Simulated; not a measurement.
# Lu2Br2O2, PBE with spin-orbit coupling: a self-consistent calculation at fixed positions

Program: an electronic-structure code (development build), plane waves with its own PAW datasets. The cell matches entry 2214421 of the Crystallography Open Database, at 1.040 times its volume per atom.

## Input

Lengths are in Å, energies in eV and positions fractional. Keys for the starting density, mixing and convergence are left out.

```yaml
crystal:
  lattice:
    - [3.813641, 0.0, 0.0]
    - [0.0, 3.813641, 0.0]
    - [0.0, 0.0, 8.462826]
  atoms:
    - { symbol: Lu, position: [0.75, 0.75, 0.36724] }
    - { symbol: Lu, position: [0.25, 0.25, 0.63276] }
    - { symbol: Br, position: [0.25, 0.25, 0.1718] }
    - { symbol: Br, position: [0.75, 0.75, 0.8282] }
    - { symbol: O, position: [0.75, 0.25, 0.5] }
    - { symbol: O, position: [0.25, 0.75, 0.5] }
kpoints:
  mp_grid: { grid: [5, 5, 2], shift: [0.0, 0.0, 0.5] }
magnetization:
  noncollinear: true
  spin_orbit: true
scf:
  occupations: { method: fermi_dirac }
hamiltonian:
  pseudopotentials: { kind: paw_fr }
  xc: pbe
basis:
  ecutwfc: 420
```

## Result

- Free energy: -36212.9815 eV per cell, -6035.4969 eV per atom (its zero depends on the PAW datasets)
- Energy extrapolated to zero smearing: -36212.9815 eV per cell
- Valence electrons: 76
- k-points at the start of the run: 6
- Spin: spinor wavefunctions, with every site's spin moment under 0.01 μB

Electrons near each atom are the smooth valence density's integral over a sphere (radii in Å: Lu 1.40, Br 1.40, O 0.95). The spheres may overlap, only waves up to 11 Å⁻¹ are summed, and the values aren't ionic charges.

| Atom | Electrons |
|---|---|
| Lu 1 | 22.97 |
| Lu 2 | 22.97 |
| Br 3 | 6.11 |
| Br 4 | 6.11 |
| O 5 | 5.78 |
| O 6 | 5.78 |

Long-wave Fourier components of the smooth valence density, as its integral over the cell times exp(-iG·r), in electrons:

| h k l | d, Å | Re | Im |
|---|---|---|---|
| 0 0 1 | 8.463 | -37.3 | 0.00 |
| 0 0 2 | 4.231 | 1.84 | 0.00 |
| 0 1 1 | 3.477 | 20.9 | 0.00 |
| 0 1 -1 | 3.477 | -20.9 | 0.00 |
| 1 0 1 | 3.477 | 20.9 | 0.00 |
| 1 0 -1 | 3.477 | -20.9 | 0.00 |
| 0 1 2 | 2.833 | -37.4 | 0.00 |
| 0 1 -2 | 2.833 | 37.4 | 0.00 |
| 1 0 2 | 2.833 | -37.4 | 0.00 |
| 1 0 -2 | 2.833 | 37.4 | 0.00 |
| 0 0 3 | 2.821 | 13.0 | 0.00 |
| 1 1 0 | 2.697 | -28.2 | 0.00 |
| 1 -1 0 | 2.697 | 28.2 | 0.00 |
| 1 1 1 | 2.569 | 10.9 | 0.00 |

This state isn't known to be the ground state.
